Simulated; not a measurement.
# NiCl2, B3LYP: a self-consistent calculation at fixed positions

Program: an electronic-structure code (development build), plane waves with its own PAW datasets. The cell is a known structure type with other elements put in, at an estimated volume. It was generated, and needn't be a real material.

## Input

Lengths are in Å, energies in eV and positions fractional. Keys for the starting density, mixing and convergence are left out.

```yaml
crystal:
  lattice:
    - [3.62261317, 0.0, 0.0]
    - [-1.81130659, 3.13728004, 0.0]
    - [0.0, -2.09151631, 5.8072138]
  atoms:
    - { symbol: Ni, position: [0.0, 0.0, 0.0], spin: 2.0 }
    - { symbol: Cl, position: [0.58673, 0.17347, 0.7602] }
    - { symbol: Cl, position: [0.41327, 0.82653, 0.2398] }
kpoints:
  mp_grid: { grid: [6, 6, 3], shift: [0, 0, 0] }
magnetization:
  spin_polarized: true
scf:
  occupations: { method: fermi_dirac }
hamiltonian:
  pseudopotentials: { kind: paw }
  xc: b3lyp
basis:
  ecutwfc: 420
```

## Result

- Free energy: -8018.4127 eV per cell, -2672.8042 eV per atom (its zero depends on the PAW datasets)
- Energy extrapolated to zero smearing: -8018.4127 eV per cell
- Valence electrons: 32
- k-points at the start of the run: 34
- Spin: collinear
- Total spin moment of the cell: about 2.0 μB

Electrons near each atom are the smooth valence density's integral over a sphere (radii in Å: Ni 1.38, Cl 1.28). The spheres may overlap, only waves up to 11 Å⁻¹ are summed, and the values aren't ionic charges. The spin moments are the program's own, from other spheres that don't overlap.

| Atom | Electrons | Spin moment, μB |
|---|---|---|
| Ni 1 | 16.97 | 1.67 |
| Cl 2 | 6.23 | 0.15 |
| Cl 3 | 6.23 | 0.15 |

Long-wave Fourier components of the smooth valence density, as its integral over the cell times exp(-iG·r), in electrons:

| h k l | d, Å | Re | Im |
|---|---|---|---|
| 0 0 1 | 5.807 | 17.0 | 0.00 |
| 1 -1 0 | 3.088 | 7.36 | 0.00 |
| 0 1 -1 | 3.088 | 7.36 | 0.00 |
| 1 0 0 | 3.088 | 7.36 | 0.00 |
| 1 -1 1 | 2.952 | 16.5 | 0.00 |
| 0 1 0 | 2.952 | 16.5 | 0.00 |
| 1 0 -1 | 2.952 | 16.5 | 0.00 |
| 0 0 2 | 2.904 | 6.63 | 0.00 |
| 0 1 -2 | 2.546 | 9.23 | 0.00 |
| 1 0 1 | 2.546 | 9.23 | 0.00 |
| 1 -1 -1 | 2.546 | 9.23 | 0.00 |
| 1 0 -2 | 2.332 | 15.7 | 0.00 |
| 1 -1 2 | 2.332 | 15.7 | 0.00 |
| 0 1 1 | 2.332 | 15.7 | 0.00 |

This state isn't known to be the ground state.
